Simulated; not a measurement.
# Au3In3Sm3, PBE: a self-consistent calculation at fixed positions

Program: an electronic-structure code (development build), plane waves with its own PAW datasets. The cell is a slab in vacuum. It was generated, and needn't be a real material.

## Input

Lengths are in Å, energies in eV and positions fractional. Keys for the starting density, mixing and convergence are left out.

```yaml
crystal:
  lattice:
    - [8.661218, 0.0, 0.0]
    - [3.458235, -6.801892, 0.0]
    - [0.0, 0.0, 20.08817882]
  atoms:
    - { symbol: Au, position: [0.353959, 0.325564, 0.42313443] }
    - { symbol: Au, position: [0.857323, 0.544546, 0.54407305] }
    - { symbol: In, position: [0.935665, 0.118062, 0.53121254] }
    - { symbol: In, position: [0.113994, 0.685893, 0.48684206] }
    - { symbol: In, position: [0.284645, 0.983337, 0.43884824] }
    - { symbol: Sm, position: [0.546658, 0.49084, 0.49941311] }
    - { symbol: Sm, position: [0.232295, 0.265628, 0.57686558] }
    - { symbol: Sm, position: [0.665321, 0.954917, 0.47172742] }
    - { symbol: Au, position: [0.23852, 0.840171, 0.5744154] }
kpoints:
  mp_grid: { grid: [3, 3, 1], shift: [0.0, 0.0, 0.0] }
magnetization:
  spin_polarized: false
scf:
  occupations: { method: gaussian, width: 0.1386 }
  lower_state_search: "off"
hamiltonian:
  pseudopotentials: { kind: paw }
  xc: pbe
efield:
  axis: 3
  dipole_correction: true
basis:
  ecutwfc: 420
```

## Result

- Free energy: -80959.1520 eV per cell, -8995.4613 eV per atom (its zero depends on the PAW datasets)
- Energy extrapolated to zero smearing: -80958.7375 eV per cell
- Valence electrons: 144
- k-points at the start of the run: 5
- Spin: not polarised

Electrons near each atom are the smooth valence density's integral over a sphere (radii in Å: Au 1.40, In 1.40, Sm 1.40). The spheres may overlap, only waves up to 11 Å⁻¹ are summed, and the values aren't ionic charges.

| Atom | Electrons |
|---|---|
| Au 1 | 17.80 |
| Au 2 | 17.79 |
| In 3 | 11.48 |
| In 4 | 11.50 |
| In 5 | 11.38 |
| Sm 6 | 13.66 |
| Sm 7 | 13.65 |
| Sm 8 | 13.65 |
| Au 9 | 17.87 |

Long-wave Fourier components of the smooth valence density, as the integral over the cell of the density times exp(-iG·r), in electrons:

| h k l | d, Å | Re | Im |
|---|---|---|---|
| 0 0 1 | 20.088 | -134 | 5.96 |
| 0 0 2 | 10.044 | 106 | -10.4 |
| 1 0 0 | 7.721 | -0.40 | -30.1 |
| 1 0 1 | 7.207 | 0.03 | 37.5 |
| 1 0 -1 | 7.207 | -0.42 | 11.9 |
| 1 1 0 | 6.879 | -3.40 | -0.88 |
| 0 1 0 | 6.802 | -1.71 | -2.52 |
| 0 0 3 | 6.696 | -69.2 | 12.3 |
| 1 1 1 | 6.508 | 14.8 | 4.81 |
| 1 1 -1 | 6.508 | -10.5 | -3.51 |
| 0 1 1 | 6.443 | -3.13 | -0.71 |
| 0 1 -1 | 6.443 | 7.52 | 2.79 |
| 1 0 2 | 6.121 | 1.95 | -33.2 |
| 1 0 -2 | 6.121 | 1.41 | 12.4 |

This state isn't known to be the ground state. Spin polarisation was switched off, and a magnetic state may lie much lower.
